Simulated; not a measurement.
# Li4O6C2, PBE: a self-consistent calculation at fixed positions

Program: an electronic-structure code (development build), plane waves with its own PAW datasets. The cell is strained, with displaced atoms. It was generated, and needn't be a real material.

## Input

Lengths are in Å, energies in eV and positions fractional. Keys for the starting density, mixing and convergence are left out.

```yaml
crystal:
  lattice:
    - [4.182687, 2.499581, -0.00941]
    - [4.181971, -2.498381, -0.017387]
    - [2.58552, -0.008647, -5.65375]
  atoms:
    - { symbol: Li, position: [0.659772, 0.746181, 0.157349] }
    - { symbol: Li, position: [0.250695, 0.340974, 0.339123] }
    - { symbol: Li, position: [0.34915, 0.243279, 0.842525] }
    - { symbol: Li, position: [0.747417, 0.661795, 0.663496] }
    - { symbol: O, position: [0.077325, 0.217735, 0.682069] }
    - { symbol: O, position: [0.78217, 0.920482, 0.816492] }
    - { symbol: O, position: [0.923981, 0.779494, 0.32624] }
    - { symbol: O, position: [0.21366, 0.086399, 0.186486] }
    - { symbol: C, position: [0.049805, 0.948796, 0.756064] }
    - { symbol: C, position: [0.935827, 0.062583, 0.249576] }
    - { symbol: O, position: [0.329258, 0.687025, 0.749103] }
    - { symbol: O, position: [0.701454, 0.309735, 0.244475] }
kpoints:
  mp_grid: { grid: [4, 4, 3], shift: [0.5, 0.5, 0.5] }
magnetization:
  spin_polarized: false
scf:
  occupations: { method: fermi_dirac }
  lower_state_search: "off"
hamiltonian:
  pseudopotentials: { kind: paw }
  xc: pbe
basis:
  ecutwfc: 420
```

## Result

- Free energy: -4732.9411 eV per cell, -394.4118 eV per atom (its zero depends on the PAW datasets)
- Energy extrapolated to zero smearing: -4732.9411 eV per cell
- Valence electrons: 56
- k-points at the start of the run: 24
- Spin: not polarised

Electrons near each atom are the smooth valence density's integral over a sphere (radii in Å: Li 1.40, O 0.95, C 1.06). The spheres may overlap, only waves up to 11 Å⁻¹ are summed, and the values aren't ionic charges.

| Atom | Electrons |
|---|---|
| Li 1 | 3.52 |
| Li 2 | 3.59 |
| Li 3 | 3.56 |
| Li 4 | 3.82 |
| O 5 | 6.01 |
| O 6 | 6.01 |
| O 7 | 5.97 |
| O 8 | 5.97 |
| C 9 | 5.78 |
| C 10 | 6.14 |
| O 11 | 5.88 |
| O 12 | 6.11 |

Long-wave Fourier components of the smooth valence density, as its integral over the cell times exp(-iG·r), in electrons:

| h k l | d, Å | Re | Im |
|---|---|---|---|
| 0 0 1 | 5.645 | -0.05 | 0.10 |
| 1 0 0 | 4.178 | 9.86 | 0.61 |
| 0 1 0 | 4.172 | 9.76 | -0.33 |
| 1 1 1 | 4.028 | 0.26 | -0.09 |
| 0 1 1 | 3.805 | -2.48 | -0.23 |
| 1 1 0 | 3.798 | 2.00 | -0.85 |
| 1 0 1 | 3.797 | 1.19 | -0.79 |
| 1 0 -1 | 3.043 | -8.60 | 1.09 |
| 0 1 -1 | 3.035 | 8.98 | -0.61 |
| 1 1 2 | 2.927 | -23.4 | 0.89 |
| 0 0 2 | 2.823 | -26.8 | 0.19 |
| 1 1 -1 | 2.675 | 0.14 | -0.17 |
| 0 1 2 | 2.640 | -8.87 | 1.08 |
| 1 0 2 | 2.634 | -7.65 | 0.07 |

This state isn't known to be the ground state.
